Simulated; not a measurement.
# F6FeV, r2SCAN +U: a self-consistent calculation at fixed positions

Program: an electronic-structure code (development build), plane waves with its own PAW datasets. The cell is a known structure type with other elements put in, then strained and with its atoms displaced. It was generated, and needn't be a real material.

## Input

Lengths are in Å, energies in eV and positions fractional. Keys for the starting density, mixing and convergence are left out.

```yaml
crystal:
  lattice:
    - [5.532809, -0.106045, 0.022089]
    - [-2.858243, 4.848025, -0.112958]
    - [-2.777901, 1.549515, 4.602052]
  atoms:
    - { symbol: F, position: [0.308313, 0.238085, 0.230541], spin: 0.0 }
    - { symbol: F, position: [0.752356, 0.851182, 0.243239], spin: 0.0 }
    - { symbol: F, position: [0.157724, 0.633685, 0.285187], spin: 0.0 }
    - { symbol: F, position: [0.631274, 0.771333, 0.703634], spin: 0.0 }
    - { symbol: F, position: [0.25783, 0.169556, 0.764888], spin: 0.0 }
    - { symbol: F, position: [0.850692, 0.327548, 0.77245], spin: 0.0 }
    - { symbol: Fe, position: [0.058748, 0.040411, 0.997158], spin: 4.0 }
    - { symbol: V, position: [0.570712, 0.555204, 0.516314], spin: -2.0 }
kpoints:
  mp_grid: { grid: [4, 4, 4], shift: [0.5, 0.0, 0.0] }
magnetization:
  spin_polarized: true
scf:
  occupations: { method: cold, width: 0.0178 }
hamiltonian:
  pseudopotentials: { kind: paw }
  xc: r2scan
  hubbard:
    projectors: all-electron-ortho-atomic
    sites:
      - { species: Fe, l: d, u_eff: 6.15 }
      - { species: V, l: d, u_eff: 1.91 }
    double_counting: amf
basis:
  ecutwfc: 500
```

## Result

- Free energy: -12269.1975 eV per cell, -1533.6497 eV per atom (its zero depends on the PAW datasets)
- Energy extrapolated to zero smearing: -12269.1975 eV per cell
- Valence electrons: 71
- k-points at the start of the run: 32
- Spin: collinear
- Total spin moment of the cell: about -1.0 μB

Electrons near each atom are the smooth valence density's integral over a sphere (radii in Å: F 0.96, Fe 1.40, V 1.40). The spheres may overlap, only waves up to 11 Å⁻¹ are summed, and the values aren't ionic charges. The spin moments are the program's own, from other spheres that don't overlap.

| Atom | Electrons | Spin moment, μB |
|---|---|---|
| F 1 | 6.82 | 0.06 |
| F 2 | 6.74 | -0.02 |
| F 3 | 6.68 | 0.00 |
| F 4 | 6.77 | -0.04 |
| F 5 | 6.77 | 0.06 |
| F 6 | 6.73 | -0.01 |
| Fe 7 | 16.13 | 0.69 |
| V 8 | 12.45 | -1.38 |

Long-wave Fourier components of the smooth valence density, as its integral over the cell times exp(-iG·r), in electrons:

| h k l | d, Å | Re | Im |
|---|---|---|---|
| 0 0 1 | 4.644 | 2.37 | 1.05 |
| 0 1 0 | 4.590 | 4.08 | -1.22 |
| 1 -1 -1 | 4.558 | 3.99 | -2.09 |
| 1 0 0 | 4.443 | 3.57 | -1.89 |
| 1 -1 0 | 4.044 | 29.3 | 1.99 |
| 1 0 -1 | 3.931 | 28.6 | -6.43 |
| 0 1 1 | 3.869 | 29.4 | -10.7 |
| 0 1 -1 | 2.876 | 11.4 | -9.56 |
| 1 -2 -1 | 2.812 | 5.57 | 5.10 |
| 1 -1 -2 | 2.796 | 9.85 | 2.48 |
| 1 0 1 | 2.781 | 10.5 | -9.82 |
| 2 -1 -1 | 2.765 | 3.17 | -7.84 |
| 1 1 0 | 2.720 | -0.60 | -12.0 |
| 1 -2 0 | 2.450 | 23.5 | 0.56 |

This state isn't known to be the ground state.
